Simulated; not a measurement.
# Re2N4F12, r2SCAN: a self-consistent calculation at fixed positions

Program: an electronic-structure code (development build), plane waves with its own PAW datasets. The cell is disordered. It was generated, and needn't be a real material.

## Input

Lengths are in Å, energies in eV and positions fractional. Keys for the starting density, mixing and convergence are left out.

```yaml
crystal:
  lattice:
    - [6.669924, 0.827169, 0.628615]
    - [1.173896, 6.764819, 0.841341]
    - [-0.437497, 0.067405, 7.131313]
  atoms:
    - { symbol: Re, position: [0.040982, 0.266366, 0.975696] }
    - { symbol: Re, position: [0.729992, 0.791612, 0.141699] }
    - { symbol: "N", position: [0.310243, 0.53298, 0.122548] }
    - { symbol: "N", position: [0.076962, 0.707721, 0.816372] }
    - { symbol: "N", position: [0.130898, 0.074405, 0.553154] }
    - { symbol: "N", position: [0.156518, 0.859808, 0.269491] }
    - { symbol: F, position: [0.458999, 0.107508, 0.767984] }
    - { symbol: F, position: [0.394123, 0.750644, 0.532088] }
    - { symbol: F, position: [0.372736, 0.455198, 0.703255] }
    - { symbol: F, position: [0.888166, 0.365104, 0.378312] }
    - { symbol: F, position: [0.712323, 0.452052, 0.657419] }
    - { symbol: F, position: [0.341247, 0.845324, 0.903054] }
    - { symbol: F, position: [0.292306, 0.35013, 0.430125] }
    - { symbol: F, position: [0.81266, 0.032922, 0.761152] }
    - { symbol: F, position: [0.652321, 0.784657, 0.714174] }
    - { symbol: F, position: [0.574666, 0.293371, 0.961393] }
    - { symbol: F, position: [0.910966, 0.839258, 0.517502] }
    - { symbol: F, position: [0.641251, 0.214398, 0.493259] }
kpoints:
  mp_grid: { grid: [3, 3, 3], shift: [0.5, 0.5, 0.5] }
magnetization:
  spin_polarized: false
scf:
  occupations: { method: fermi_dirac }
  lower_state_search: "off"
hamiltonian:
  pseudopotentials: { kind: paw }
  xc: r2scan
basis:
  ecutwfc: 500
```

## Result

- Free energy: -32938.0523 eV per cell, -1829.8918 eV per atom (its zero depends on the PAW datasets)
- Energy extrapolated to zero smearing: -32937.4750 eV per cell
- Valence electrons: 134
- k-points at the start of the run: 14
- Spin: not polarised

Electrons near each atom are the smooth valence density's integral over a sphere (radii in Å: Re 1.40, N 1.02, F 0.96). The spheres may overlap, only waves up to 11 Å⁻¹ are summed, and the values aren't ionic charges.

| Atom | Electrons |
|---|---|
| Re 1 | 12.50 |
| Re 2 | 12.54 |
| N 3 | 3.89 |
| N 4 | 3.87 |
| N 5 | 3.81 |
| N 6 | 3.94 |
| F 7 | 6.38 |
| F 8 | 6.38 |
| F 9 | 6.35 |
| F 10 | 6.43 |
| F 11 | 6.36 |
| F 12 | 6.44 |
| F 13 | 6.38 |
| F 14 | 6.42 |
| F 15 | 6.37 |
| F 16 | 6.44 |
| F 17 | 6.41 |
| F 18 | 6.34 |

Long-wave Fourier components of the smooth valence density, as its integral over the cell times exp(-iG·r), in electrons:

| h k l | d, Å | Re | Im |
|---|---|---|---|
| 0 0 1 | 7.093 | -3.80 | 21.7 |
| 0 1 0 | 6.557 | 2.16 | -2.08 |
| 1 0 0 | 6.442 | -5.63 | 7.57 |
| 1 1 0 | 5.481 | 1.76 | 3.35 |
| 0 1 1 | 5.119 | 6.58 | 6.09 |
| 1 0 -1 | 4.775 | 4.10 | 10.8 |
| 1 0 1 | 4.763 | 1.66 | -15.9 |
| 0 1 -1 | 4.559 | -1.38 | -5.92 |
| 1 1 1 | 4.550 | -13.0 | 0.39 |
| 1 1 -1 | 4.151 | -5.86 | -10.8 |
| 1 -1 0 | 4.035 | 6.40 | 8.57 |
| 1 -1 -1 | 3.622 | -4.18 | 10.9 |
| 0 0 2 | 3.547 | 8.30 | -1.88 |
| 1 -1 1 | 3.402 | -0.11 | 4.73 |

This state isn't known to be the ground state.
